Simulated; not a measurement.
# F6Rb2NaMn, a composed functional: a self-consistent calculation at fixed positions

Program: an electronic-structure code (development build), plane waves with its own PAW datasets. The cell is a known structure type with other elements put in, at an estimated volume. It was generated, and needn't be a real material.

## Input

Lengths are in Å, energies in eV and positions fractional. Keys for the starting density, mixing and convergence are left out.

```yaml
crystal:
  lattice:
    - [0.0, 4.32525379, 4.32525379]
    - [4.32525379, 0.0, 4.32525379]
    - [4.32525379, 4.32525379, 0.0]
  atoms:
    - { symbol: F, position: [0.78, 0.22, 0.22] }
    - { symbol: F, position: [0.22, 0.78, 0.22] }
    - { symbol: F, position: [0.22, 0.78, 0.78] }
    - { symbol: F, position: [0.78, 0.22, 0.78] }
    - { symbol: F, position: [0.22, 0.22, 0.78] }
    - { symbol: F, position: [0.78, 0.78, 0.22] }
    - { symbol: Rb, position: [0.25, 0.25, 0.25] }
    - { symbol: Rb, position: [0.75, 0.75, 0.75] }
    - { symbol: Na, position: [0.5, 0.5, 0.5] }
    - { symbol: Mn, position: [0.0, 0.0, 0.0] }
kpoints:
  mp_grid: { grid: [4, 4, 4], shift: [0.0, 0.0, 0.0] }
magnetization:
  spin_polarized: false
scf:
  occupations: { method: gaussian, width: 0.1455 }
  lower_state_search: "off"
hamiltonian:
  pseudopotentials: { kind: paw }
  xc: { exchange: slater, correlation: pbe }
basis:
  ecutwfc: 420
```

## Result

- Free energy: -16241.4098 eV per cell, -1624.1410 eV per atom (its zero depends on the PAW datasets)
- Energy extrapolated to zero smearing: -16241.3021 eV per cell
- Valence electrons: 84
- k-points at the start of the run: 8
- Spin: not polarised

Electrons near each atom are the smooth valence density's integral over a sphere (radii in Å: F 0.96, Rb 1.40, Na 1.40, Mn 1.40). The spheres may overlap, only waves up to 11 Å⁻¹ are summed, and the values aren't ionic charges.

| Atom | Electrons |
|---|---|
| F 1 | 6.65 |
| F 2 | 6.65 |
| F 3 | 6.65 |
| F 4 | 6.65 |
| F 5 | 6.65 |
| F 6 | 6.65 |
| Rb 7 | 7.42 |
| Rb 8 | 7.42 |
| Na 9 | 8.26 |
| Mn 10 | 15.64 |

Long-wave Fourier components of the smooth valence density, as the integral over the cell of the density times exp(-iG·r), in electrons:

| h k l | d, Å | Re | Im |
|---|---|---|---|
| 0 0 1 | 4.994 | 12.2 | 0.00 |
| 0 1 0 | 4.994 | 12.2 | 0.00 |
| 1 0 0 | 4.994 | 12.2 | 0.00 |
| 1 1 1 | 4.994 | 12.2 | 0.00 |
| 0 1 1 | 4.325 | 21.2 | 0.00 |
| 1 0 1 | 4.325 | 21.2 | 0.00 |
| 1 1 0 | 4.325 | 21.2 | 0.00 |
| 0 1 -1 | 3.058 | 16.0 | 0.00 |
| 1 0 -1 | 3.058 | 16.0 | 0.00 |
| 1 1 2 | 3.058 | 16.0 | 0.00 |
| 1 2 1 | 3.058 | 16.0 | 0.00 |
| 1 -1 0 | 3.058 | 16.0 | 0.00 |
| 2 1 1 | 3.058 | 16.0 | 0.00 |
| 0 1 2 | 2.608 | 1.46 | 0.00 |

This state isn't known to be the ground state. Spin polarisation was switched off, and a magnetic state may lie much lower.
